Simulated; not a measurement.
# Sb4Th2, PBEsol: a self-consistent calculation at fixed positions

Program: an electronic-structure code (development build), plane waves with its own PAW datasets. The cell matches entry 2310577 of the Crystallography Open Database, at 1.049 times its volume per atom.

## Input

Lengths are in Å, energies in eV and positions fractional. Keys for the starting density, mixing and convergence are left out.

```yaml
crystal:
  lattice:
    - [4.423335, 0.0, 0.0]
    - [0.0, 4.423335, 0.0]
    - [0.0, 0.0, 9.3202]
  atoms:
    - { symbol: Sb, position: [0.0, 0.0, 0.0] }
    - { symbol: Sb, position: [0.5, 0.5, 0.0] }
    - { symbol: Th, position: [0.0, 0.5, 0.275] }
    - { symbol: Th, position: [0.5, 0.0, 0.725] }
    - { symbol: Sb, position: [0.0, 0.5, 0.637] }
    - { symbol: Sb, position: [0.5, 0.0, 0.363] }
kpoints:
  mp_grid: { grid: [4, 4, 2], shift: [0.5, 0.5, 0.5] }
magnetization:
  spin_polarized: false
scf:
  occupations: { method: fermi_dirac }
  lower_state_search: "off"
hamiltonian:
  pseudopotentials: { kind: paw }
  xc: pbesol
basis:
  ecutwfc: 420
```

## Result

- Free energy: -51749.1881 eV per cell, -8624.8647 eV per atom (its zero depends on the PAW datasets)
- Energy extrapolated to zero smearing: -51749.1145 eV per cell
- Valence electrons: 84
- k-points at the start of the run: 3
- Spin: not polarised

Electrons near each atom are the smooth valence density's integral over a sphere (radii in Å: Sb 1.40, Th 1.40). The spheres may overlap, only waves up to 11 Å⁻¹ are summed, and the values aren't ionic charges.

| Atom | Electrons |
|---|---|
| Sb 1 | 13.11 |
| Sb 2 | 13.11 |
| Th 3 | 8.49 |
| Th 4 | 8.49 |
| Sb 5 | 13.20 |
| Sb 6 | 13.20 |

Long-wave Fourier components of the smooth valence density, as its integral over the cell times exp(-iG·r), in electrons:

| h k l | d, Å | Re | Im |
|---|---|---|---|
| 0 0 1 | 9.320 | 6.43 | 0.00 |
| 0 0 2 | 4.660 | 6.22 | 0.00 |
| 0 1 1 | 3.996 | 0.00 | -4.70 |
| 0 1 -1 | 3.996 | 0.00 | 4.70 |
| 1 0 1 | 3.996 | 0.00 | 4.70 |
| 1 0 -1 | 3.996 | 0.00 | -4.70 |
| 0 1 2 | 3.208 | 0.00 | 16.0 |
| 0 1 -2 | 3.208 | 0.00 | -16.0 |
| 1 0 2 | 3.208 | 0.00 | -16.0 |
| 1 0 -2 | 3.208 | 0.00 | 16.0 |
| 1 1 0 | 3.128 | -8.09 | 0.00 |
| 1 -1 0 | 3.128 | -8.09 | 0.00 |
| 0 0 3 | 3.107 | 37.3 | 0.00 |
| 1 1 1 | 2.965 | 30.1 | 0.00 |

This state isn't known to be the ground state.
